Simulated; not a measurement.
# LaBi, a composed functional: a self-consistent calculation at fixed positions

Program: an electronic-structure code (development build), plane waves with its own PAW datasets. The cell is a known structure type with other elements put in, at an estimated volume, with no exact symmetry. It was generated, and needn't be a real material.

## Input

Lengths are in Å, energies in eV and positions fractional. Keys for the starting density, mixing and convergence are left out.

```yaml
crystal:
  lattice:
    - [0.02026485, 3.34438445, 3.38762317]
    - [3.29748923, 0.04300084, 3.36488819]
    - [3.2989968, 3.32315604, 0.04149327]
  atoms:
    - { symbol: La, position: [0.005427, 0.98764, 0.016385] }
    - { symbol: Bi, position: [0.531512, 0.50554, 0.486742] }
kpoints:
  mp_grid: { grid: [5, 5, 5], shift: [0.0, 0.5, 0.0] }
magnetization:
  spin_polarized: false
scf:
  occupations: { method: fermi_dirac }
  lower_state_search: "off"
hamiltonian:
  pseudopotentials: { kind: paw }
  xc: { exchange: r2scan, correlation: pbe }
basis:
  ecutwfc: 500
```

## Result

- Free energy: -18675.8507 eV per cell, -9337.9253 eV per atom (its zero depends on the PAW datasets)
- Energy extrapolated to zero smearing: -18675.8493 eV per cell
- Valence electrons: 26
- k-points at the start of the run: 63
- Spin: not polarised

Electrons near each atom are the smooth valence density's integral over a sphere (radii in Å: La 1.40, Bi 1.40). The spheres may overlap, only waves up to 11 Å⁻¹ are summed, and the values aren't ionic charges.

| Atom | Electrons |
|---|---|
| La 1 | 8.12 |
| Bi 2 | 13.08 |

Long-wave Fourier components of the smooth valence density, as its integral over the cell times exp(-iG·r), in electrons:

| h k l | d, Å | Re | Im |
|---|---|---|---|
| 1 1 1 | 3.872 | -4.36 | 1.17 |
| 1 0 0 | 3.840 | -4.26 | 1.79 |
| 0 0 1 | 3.808 | -4.43 | -1.40 |
| 0 1 0 | 3.806 | -4.44 | 0.78 |
| 1 1 0 | 3.355 | 13.3 | -1.87 |
| 1 0 1 | 3.312 | 13.3 | -1.63 |
| 0 1 1 | 3.288 | 13.3 | 0.31 |
| 2 1 1 | 2.380 | 7.88 | -2.19 |
| 1 2 1 | 2.355 | 7.99 | -0.99 |
| 1 0 -1 | 2.342 | 7.77 | -1.39 |
| 1 1 2 | 2.341 | 7.94 | -0.76 |
| 0 1 -1 | 2.335 | 7.88 | -0.23 |
| 1 -1 0 | 2.326 | 7.80 | -1.16 |
| 2 2 1 | 2.032 | -2.52 | 1.61 |

This state isn't known to be the ground state.
